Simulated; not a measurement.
# Ge2Se6Li4, LDA: a self-consistent calculation at fixed positions

Program: an electronic-structure code (development build), plane waves with its own PAW datasets. The cell is a known structure type with other elements put in, at an estimated volume, with no exact symmetry. It was generated, and needn't be a real material.

## Input

Lengths are in Å, energies in eV and positions fractional. Keys for the starting density, mixing and convergence are left out.

```yaml
crystal:
  lattice:
    - [0.13601787, 6.96019387, -0.0203804]
    - [6.08089759, -3.3620422, 0.03848662]
    - [3.89511415, 0.09418339, -6.55255534]
  atoms:
    - { symbol: Ge, position: [0.161575, 0.447666, 0.858537] }
    - { symbol: Ge, position: [0.331835, 0.471937, 0.343808] }
    - { symbol: Se, position: [0.180187, 0.210199, 0.72904] }
    - { symbol: Se, position: [0.041631, 0.228547, 0.216215] }
    - { symbol: Se, position: [0.510835, 0.851506, 0.720998] }
    - { symbol: Se, position: [0.334321, 0.848506, 0.232687] }
    - { symbol: Se, position: [0.793813, 0.503454, 0.761517] }
    - { symbol: Se, position: [0.68432, 0.534764, 0.245248] }
    - { symbol: Li, position: [0.475407, 0.140957, 0.842746] }
    - { symbol: Li, position: [0.642003, 0.149354, 0.319203] }
    - { symbol: Li, position: [0.813824, 0.731275, 0.917661] }
    - { symbol: Li, position: [0.970457, 0.726455, 0.403938] }
kpoints:
  mp_grid: { grid: [3, 4, 3], shift: [0.0, 0.0, 0.5] }
magnetization:
  spin_polarized: false
scf:
  occupations: { method: fermi_dirac }
  lower_state_search: "off"
hamiltonian:
  pseudopotentials: { kind: paw }
  xc: lda
basis:
  ecutwfc: 420
```

## Result

- Free energy: -41545.0701 eV per cell, -3462.0892 eV per atom (its zero depends on the PAW datasets)
- Energy extrapolated to zero smearing: -41545.0608 eV per cell
- Valence electrons: 136
- k-points at the start of the run: 19
- Spin: not polarised

Electrons near each atom are the smooth valence density's integral over a sphere (radii in Å: Ge 1.40, Se 1.40, Li 1.40). The spheres may overlap, only waves up to 11 Å⁻¹ are summed, and the values aren't ionic charges.

| Atom | Electrons |
|---|---|
| Ge 1 | 12.95 |
| Ge 2 | 12.96 |
| Se 3 | 15.06 |
| Se 4 | 15.01 |
| Se 5 | 14.94 |
| Se 6 | 15.04 |
| Se 7 | 14.98 |
| Se 8 | 15.15 |
| Li 9 | 3.05 |
| Li 10 | 2.86 |
| Li 11 | 3.10 |
| Li 12 | 2.90 |

Long-wave Fourier components of the smooth valence density, as its integral over the cell times exp(-iG·r), in electrons:

| h k l | d, Å | Re | Im |
|---|---|---|---|
| 0 0 1 | 6.570 | 2.99 | -0.95 |
| 1 0 0 | 5.898 | -3.84 | -17.9 |
| 0 1 1 | 5.805 | 1.74 | -0.82 |
| 1 -1 0 | 5.736 | 5.79 | 16.5 |
| 0 1 0 | 5.298 | -26.8 | -6.15 |
| 1 0 1 | 5.192 | 5.09 | 4.48 |
| 1 -1 -1 | 5.046 | -3.50 | 4.20 |
| 1 0 -1 | 3.871 | 12.2 | -2.78 |
| 1 -1 1 | 3.839 | -5.25 | -2.22 |
| 0 1 2 | 3.778 | 12.4 | -19.1 |
| 1 1 1 | 3.590 | -8.34 | -42.5 |
| 2 -1 0 | 3.478 | 56.5 | 1.80 |
| 1 -2 -1 | 3.470 | 9.29 | -47.0 |
| 0 1 -1 | 3.373 | -5.54 | -4.79 |

This state isn't known to be the ground state.
